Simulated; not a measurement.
# EuSi2Al2, PBE: a self-consistent calculation at fixed positions

Program: an electronic-structure code (development build), plane waves with its own PAW datasets. The cell is strained, with displaced atoms. It was generated, and needn't be a real material.

## Input

Lengths are in Å, energies in eV and positions fractional. Keys for the starting density, mixing and convergence are left out.

```yaml
crystal:
  lattice:
    - [2.018387, 3.56949, 0.052362]
    - [-1.914972, 3.509784, 0.136694]
    - [-0.146416, 0.189507, 7.328117]
  atoms:
    - { symbol: Eu, position: [0.923174, 0.00706, 0.979741] }
    - { symbol: Si, position: [0.294517, 0.310129, 0.273545] }
    - { symbol: Si, position: [0.67769, 0.67667, 0.706689] }
    - { symbol: Al, position: [0.373871, 0.296889, 0.633184] }
    - { symbol: Al, position: [0.60713, 0.69141, 0.373631] }
kpoints:
  mp_grid: { grid: [5, 5, 3], shift: [0.0, 0.5, 0.0] }
magnetization:
  spin_polarized: true
scf:
  occupations: { method: cold, width: 0.017 }
hamiltonian:
  pseudopotentials: { kind: paw }
  xc: pbe
basis:
  ecutwfc: 420
```

## Result

- Free energy: -11113.5503 eV per cell, -2222.7101 eV per atom (its zero depends on the PAW datasets)
- Energy extrapolated to zero smearing: -11113.5503 eV per cell
- Valence electrons: 31
- k-points at the start of the run: 38
- Spin: collinear
- Total spin moment of the cell: about 7.0 μB

Electrons near each atom are the smooth valence density's integral over a sphere (radii in Å: Eu 1.40, Si 1.40, Al 1.40). The spheres may overlap, only waves up to 11 Å⁻¹ are summed, and the values aren't ionic charges. The spin moments are the program's own, from other spheres that don't overlap.

| Atom | Electrons | Spin moment, μB |
|---|---|---|
| Eu 1 | 14.84 | 6.69 |
| Si 2 | 3.57 | -0.03 |
| Si 3 | 3.74 | -0.02 |
| Al 4 | 2.43 | 0.00 |
| Al 5 | 2.40 | 0.00 |

Long-wave Fourier components of the smooth valence density, as its integral over the cell times exp(-iG·r), in electrons:

| h k l | d, Å | Re | Im |
|---|---|---|---|
| 0 0 1 | 7.315 | 10.5 | 1.89 |
| 0 0 2 | 3.658 | 7.51 | 2.49 |
| 1 1 0 | 3.535 | 6.90 | 4.33 |
| 1 0 0 | 3.481 | 7.21 | 4.93 |
| 0 1 0 | 3.390 | 8.98 | -0.53 |
| 1 1 1 | 3.252 | 10.6 | 6.00 |
| 1 0 -1 | 3.158 | 12.2 | 3.60 |
| 0 1 1 | 3.151 | 9.05 | 0.62 |
| 1 0 1 | 3.130 | 7.30 | 5.49 |
| 1 1 -1 | 3.118 | 9.31 | 3.15 |
| 0 1 -1 | 3.005 | 11.3 | -1.74 |
| 1 1 2 | 2.613 | 7.51 | 5.58 |
| 0 1 2 | 2.567 | 8.73 | 1.91 |
| 1 0 -2 | 2.536 | 8.21 | 1.82 |

This state isn't known to be the ground state.
